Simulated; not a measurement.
# KCl4, PBE: a self-consistent calculation at fixed positions

Program: an electronic-structure code (development build), plane waves with its own PAW datasets. The system is an isolated atom, molecule or cluster in a periodic box.

## Input

Lengths are in Å, energies in eV and positions fractional. Keys for the starting density, mixing and convergence are left out.

```yaml
crystal:
  lattice:
    - [12.354064, 0.0, 0.0]
    - [0.0, 12.354064, 0.0]
    - [0.0, 0.0, 12.354064]
  atoms:
    - { symbol: K, position: [0.5, 0.5, 0.5], spin: 1.0 }
    - { symbol: Cl, position: [0.643851082, 0.643851082, 0.643851082], spin: 0.0 }
    - { symbol: Cl, position: [0.643851082, 0.356148918, 0.356148918], spin: 0.0 }
    - { symbol: Cl, position: [0.356148918, 0.643851082, 0.356148918], spin: 0.0 }
    - { symbol: Cl, position: [0.356148918, 0.356148918, 0.643851082], spin: 0.0 }
kpoints:
  mp_grid: { grid: [1, 1, 1], shift: [0.0, 0.0, 0.0] }
magnetization:
  spin_polarized: true
scf:
  occupations: { method: fermi_dirac }
hamiltonian:
  pseudopotentials: { kind: paw }
  xc: pbe
basis:
  ecutwfc: 420
```

## Result

- Free energy: -5855.4946 eV per cell, -1171.0989 eV per atom (its zero depends on the PAW datasets)
- Energy extrapolated to zero smearing: -5855.1940 eV per cell
- Valence electrons: 37
- k-points at the start of the run: 1
- Spin: collinear
- Total spin moment of the cell: about 3.0 μB

Electrons near each atom are the smooth valence density's integral over a sphere (radii in Å: K 1.40, Cl 1.28). The spheres may overlap, only waves up to 11 Å⁻¹ are summed, and the values aren't ionic charges. The spin moments are the program's own, from other spheres that don't overlap.

| Atom | Electrons | Spin moment, μB |
|---|---|---|
| K 1 | 7.81 | 0.00 |
| Cl 2 | 5.93 | 0.65 |
| Cl 3 | 5.93 | 0.65 |
| Cl 4 | 5.93 | 0.65 |
| Cl 5 | 5.93 | 0.65 |

Long-wave Fourier components of the smooth valence density, as its integral over the cell times exp(-iG·r), in electrons:

| h k l | d, Å | Re | Im |
|---|---|---|---|
| 0 0 1 | 12.354 | -25.0 | 0.00 |
| 0 1 0 | 12.354 | -25.0 | 0.00 |
| 1 0 0 | 12.354 | -25.0 | 0.00 |
| 0 1 1 | 8.736 | 17.9 | 0.00 |
| 0 1 -1 | 8.736 | 17.9 | 0.00 |
| 1 0 1 | 8.736 | 17.9 | 0.00 |
| 1 0 -1 | 8.736 | 17.9 | 0.00 |
| 1 1 0 | 8.736 | 17.9 | 0.00 |
| 1 -1 0 | 8.736 | 17.9 | 0.00 |
| 1 1 1 | 7.133 | -13.6 | -12.1 |
| 1 1 -1 | 7.133 | -13.6 | 12.1 |
| 1 -1 1 | 7.133 | -13.6 | 12.1 |
| 1 -1 -1 | 7.133 | -13.6 | -12.1 |
| 0 0 2 | 6.177 | 1.80 | 0.00 |

This state isn't known to be the ground state.
